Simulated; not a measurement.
# Ag2GdIn, a composed functional: a self-consistent calculation at fixed positions

Program: an electronic-structure code (development build), plane waves with its own PAW datasets. The cell is strained, with displaced atoms. It was generated, and needn't be a real material.

## Input

Lengths are in Å, energies in eV and positions fractional. Keys for the starting density, mixing and convergence are left out.

```yaml
crystal:
  lattice:
    - [0.033082, 3.420158, 3.367773]
    - [3.362235, -0.000572, 3.401426]
    - [3.32846, 3.420037, 0.033203]
  atoms:
    - { symbol: Ag, position: [0.234375, 0.273489, 0.179008] }
    - { symbol: Ag, position: [0.72636, 0.800276, 0.703257] }
    - { symbol: Gd, position: [0.012708, 0.003627, 0.980859] }
    - { symbol: In, position: [0.496082, 0.460632, 0.537409] }
kpoints:
  mp_grid: { grid: [5, 5, 5], shift: [0.0, 0.0, 0.0] }
magnetization:
  spin_polarized: false
scf:
  occupations: { method: fermi_dirac }
  lower_state_search: standard
hamiltonian:
  pseudopotentials: { kind: paw }
  xc: { exchange: r2scan, correlation: pbe }
basis:
  ecutwfc: 500
```

## Result

- Free energy: -30156.0149 eV per cell, -7539.0037 eV per atom (its zero depends on the PAW datasets)
- Energy extrapolated to zero smearing: -30155.9269 eV per cell
- Valence electrons: 69
- k-points at the start of the run: 63
- Spin: not polarised

Electrons near each atom are the smooth valence density's integral over a sphere (radii in Å: Ag 1.40, Gd 1.40, In 1.40). The spheres may overlap, only waves up to 11 Å⁻¹ are summed, and the values aren't ionic charges.

| Atom | Electrons |
|---|---|
| Ag 1 | 18.35 |
| Ag 2 | 18.31 |
| Gd 3 | 16.04 |
| In 4 | 11.72 |

Long-wave Fourier components of the smooth valence density, as its integral over the cell times exp(-iG·r), in electrons:

| h k l | d, Å | Re | Im |
|---|---|---|---|
| 0 1 0 | 3.920 | 6.22 | -3.12 |
| 1 1 1 | 3.919 | -0.35 | -1.16 |
| 1 0 0 | 3.867 | 2.70 | -1.34 |
| 0 0 1 | 3.867 | 5.74 | 4.47 |
| 1 0 1 | 3.420 | -4.31 | -14.4 |
| 1 1 0 | 3.368 | -7.60 | 4.01 |
| 0 1 1 | 3.328 | -6.87 | -2.48 |
| 0 1 -1 | 2.400 | 30.7 | -10.2 |
| 2 1 1 | 2.400 | 33.5 | 7.61 |
| 1 2 1 | 2.391 | 34.3 | 2.22 |
| 1 -1 0 | 2.386 | 33.4 | 5.35 |
| 1 1 2 | 2.385 | 30.4 | 11.9 |
| 1 0 -1 | 2.344 | 33.2 | -5.07 |
| 1 -1 1 | 2.058 | 2.11 | 2.24 |

This state isn't known to be the ground state.
